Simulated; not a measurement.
# Pd3Li3Pb3, r2SCAN: a self-consistent calculation at fixed positions

Program: an electronic-structure code (development build), plane waves with its own PAW datasets. The cell is a known structure type with other elements put in, at an estimated volume. It was generated, and needn't be a real material.

## Input

Lengths are in Å, energies in eV and positions fractional. Keys for the starting density, mixing and convergence are left out.

```yaml
crystal:
  lattice:
    - [7.35288912, 0.0, 0.0]
    - [-3.67644456, 6.36779026, 0.0]
    - [0.0, 0.0, 3.63942301]
  atoms:
    - { symbol: Pd, position: [0.3333, 0.6667, 0.0] }
    - { symbol: Pd, position: [0.6667, 0.3333, 0.0] }
    - { symbol: Li, position: [0.605, 0.0, 0.5] }
    - { symbol: Li, position: [0.395, 0.395, 0.5] }
    - { symbol: Li, position: [0.0, 0.605, 0.5] }
    - { symbol: Pb, position: [0.26, 0.0, 0.0] }
    - { symbol: Pb, position: [0.74, 0.74, 0.0] }
    - { symbol: Pb, position: [0.0, 0.26, 0.0] }
    - { symbol: Pd, position: [0.0, 0.0, 0.5] }
kpoints:
  mp_grid: { grid: [3, 3, 5], shift: [0.0, 0.0, 0.5] }
magnetization:
  spin_polarized: false
scf:
  occupations: { method: fermi_dirac }
  lower_state_search: "off"
hamiltonian:
  pseudopotentials: { kind: paw }
  xc: r2scan
basis:
  ecutwfc: 500
```

## Result

- Free energy: -57337.7975 eV per cell, -6370.8664 eV per atom (its zero depends on the PAW datasets)
- Energy extrapolated to zero smearing: -57337.7466 eV per cell
- Valence electrons: 105
- k-points at the start of the run: 12
- Spin: not polarised

Electrons near each atom are the smooth valence density's integral over a sphere (radii in Å: Pd 1.40, Li 1.40, Pb 1.40). The spheres may overlap, only waves up to 11 Å⁻¹ are summed, and the values aren't ionic charges.

| Atom | Electrons |
|---|---|
| Pd 1 | 17.28 |
| Pd 2 | 17.28 |
| Li 3 | 2.63 |
| Li 4 | 2.63 |
| Li 5 | 2.63 |
| Pb 6 | 12.21 |
| Pb 7 | 12.21 |
| Pb 8 | 12.21 |
| Pd 9 | 17.70 |

Long-wave Fourier components of the smooth valence density, as its integral over the cell times exp(-iG·r), in electrons:

| h k l | d, Å | Re | Im |
|---|---|---|---|
| 1 0 0 | 6.368 | 8.87 | 0.00 |
| 0 1 0 | 6.368 | 8.87 | 0.00 |
| 1 -1 0 | 6.368 | 8.85 | 0.00 |
| 1 1 0 | 3.676 | 27.5 | -14.6 |
| 2 -1 0 | 3.676 | 27.5 | 14.6 |
| 1 -2 0 | 3.676 | 27.5 | -14.6 |
| 0 0 1 | 3.639 | 34.0 | 0.00 |
| 2 0 0 | 3.184 | -5.08 | 0.00 |
| 0 2 0 | 3.184 | -5.08 | 0.00 |
| 2 -2 0 | 3.184 | -5.05 | 0.00 |
| 0 1 1 | 3.160 | -16.4 | 0.00 |
| 0 1 -1 | 3.160 | -16.4 | 0.00 |
| 1 0 1 | 3.160 | -16.4 | 0.00 |
| 1 0 -1 | 3.160 | -16.4 | 0.00 |

This state isn't known to be the ground state.
